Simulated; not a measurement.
# CH4, PBE: a self-consistent calculation at fixed positions

Program: an electronic-structure code (development build), plane waves with its own PAW datasets. The system is an isolated atom, molecule or cluster in a periodic box.

## Input

Lengths are in Å, energies in eV and positions fractional. Keys for the starting density, mixing and convergence are left out.

```yaml
crystal:
  lattice:
    - [13.116767, 0.0, 0.0]
    - [0.0, 13.026351, 0.0]
    - [0.0, 0.0, 13.0597]
  atoms:
    - { symbol: C, position: [0.508573205, 0.527460853, 0.504363292] }
    - { symbol: H, position: [0.484494128, 0.558513638, 0.438671359] }
    - { symbol: H, position: [0.436762855, 0.505617019, 0.561328641] }
    - { symbol: H, position: [0.563237145, 0.560205586, 0.549668226] }
    - { symbol: H, position: [0.528025958, 0.439794414, 0.476565963] }
kpoints:
  mp_grid: { grid: [1, 1, 1], shift: [0.0, 0.0, 0.0] }
magnetization:
  spin_polarized: false
scf:
  occupations: { method: fixed }
  lower_state_search: "off"
hamiltonian:
  pseudopotentials: { kind: paw }
  xc: pbe
basis:
  ecutwfc: 420
```

## Result

- Free energy: -314.8569 eV per cell, -62.9714 eV per atom (its zero depends on the PAW datasets)
- Valence electrons: 8
- k-points at the start of the run: 1
- Spin: not polarised

Electrons near each atom are the smooth valence density's integral over a sphere (radii in Å: C 1.06, H 0.66). The spheres may overlap, only waves up to 11 Å⁻¹ are summed, and the values aren't ionic charges.

| Atom | Electrons |
|---|---|
| C 1 | 4.50 |
| H 2 | 0.99 |
| H 3 | 0.72 |
| H 4 | 0.95 |
| H 5 | 0.73 |

Long-wave Fourier components of the smooth valence density, as its integral over the cell times exp(-iG·r), in electrons:

| h k l | d, Å | Re | Im |
|---|---|---|---|
| 1 0 0 | 13.117 | -7.62 | 0.28 |
| 0 0 1 | 13.060 | -7.61 | 0.27 |
| 0 1 0 | 13.026 | -7.53 | 1.05 |
| 1 0 1 | 9.255 | 7.26 | -0.51 |
| 1 0 -1 | 9.255 | 7.22 | -0.07 |
| 1 1 0 | 9.243 | 7.13 | -1.25 |
| 1 -1 0 | 9.243 | 7.22 | 0.75 |
| 0 1 1 | 9.223 | 7.10 | -1.25 |
| 0 1 -1 | 9.223 | 7.22 | -0.72 |
| 1 1 1 | 7.545 | -6.76 | 1.37 |
| 1 1 -1 | 7.545 | -6.80 | 1.02 |
| 1 -1 1 | 7.545 | -6.95 | -0.42 |
| 1 -1 -1 | 7.545 | -6.80 | -0.95 |
| 2 0 0 | 6.558 | 6.59 | -0.52 |

This state isn't known to be the ground state.
